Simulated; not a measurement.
# Mo2Ta6, PBE: a self-consistent calculation at fixed positions

Program: an electronic-structure code (development build), plane waves with its own PAW datasets. The cell is a known structure type with other elements put in, then strained and with its atoms displaced. It was generated, and needn't be a real material.

## Input

Lengths are in Å, energies in eV and positions fractional. Keys for the starting density, mixing and convergence are left out.

```yaml
crystal:
  lattice:
    - [2.929533, 5.072479, -0.015012]
    - [-2.93252, 5.074204, -0.008148]
    - [-0.005473, -0.010661, 4.647218]
  atoms:
    - { symbol: Mo, position: [0.32947, 0.327969, 0.249592] }
    - { symbol: Mo, position: [0.662137, 0.670625, 0.746227] }
    - { symbol: Ta, position: [0.834296, 0.829237, 0.250331] }
    - { symbol: Ta, position: [0.160452, 0.687292, 0.76292] }
    - { symbol: Ta, position: [0.32686, 0.823308, 0.236423] }
    - { symbol: Ta, position: [0.151181, 0.17776, 0.751208] }
    - { symbol: Ta, position: [0.818206, 0.327889, 0.264503] }
    - { symbol: Ta, position: [0.663497, 0.167552, 0.771666] }
kpoints:
  mp_grid: { grid: [4, 4, 4], shift: [0.0, 0.0, 0.5] }
magnetization:
  spin_polarized: false
scf:
  occupations: { method: fermi_dirac }
  lower_state_search: "off"
hamiltonian:
  pseudopotentials: { kind: paw }
  xc: pbe
basis:
  ecutwfc: 420
```

## Result

- Free energy: -69502.3280 eV per cell, -8687.7910 eV per atom (its zero depends on the PAW datasets)
- Energy extrapolated to zero smearing: -69502.1536 eV per cell
- Valence electrons: 106
- k-points at the start of the run: 32
- Spin: not polarised

Electrons near each atom are the smooth valence density's integral over a sphere (radii in Å: Mo 1.40, Ta 1.40). The spheres may overlap, only waves up to 11 Å⁻¹ are summed, and the values aren't ionic charges.

| Atom | Electrons |
|---|---|
| Mo 1 | 12.81 |
| Mo 2 | 12.82 |
| Ta 3 | 11.42 |
| Ta 4 | 11.47 |
| Ta 5 | 11.45 |
| Ta 6 | 11.40 |
| Ta 7 | 11.44 |
| Ta 8 | 11.44 |

Long-wave Fourier components of the smooth valence density, as its integral over the cell times exp(-iG·r), in electrons:

| h k l | d, Å | Re | Im |
|---|---|---|---|
| 0 1 0 | 5.077 | -0.57 | 0.44 |
| 1 0 0 | 5.074 | -0.65 | 0.55 |
| 1 1 0 | 5.073 | 1.02 | 0.28 |
| 0 0 1 | 4.647 | 1.87 | -0.05 |
| 1 1 -1 | 3.435 | -2.34 | 1.83 |
| 1 0 -1 | 3.435 | 1.65 | -1.84 |
| 0 1 -1 | 3.428 | 3.33 | -0.05 |
| 0 1 1 | 3.428 | -1.31 | 1.27 |
| 1 0 1 | 3.420 | -2.98 | -0.39 |
| 1 1 1 | 3.419 | 4.15 | 1.35 |
| 1 -1 0 | 2.931 | 2.32 | -0.31 |
| 1 2 0 | 2.930 | 2.46 | 2.03 |
| 2 1 0 | 2.929 | 2.25 | -0.07 |
| 0 2 0 | 2.539 | -25.7 | 0.51 |

This state isn't known to be the ground state.
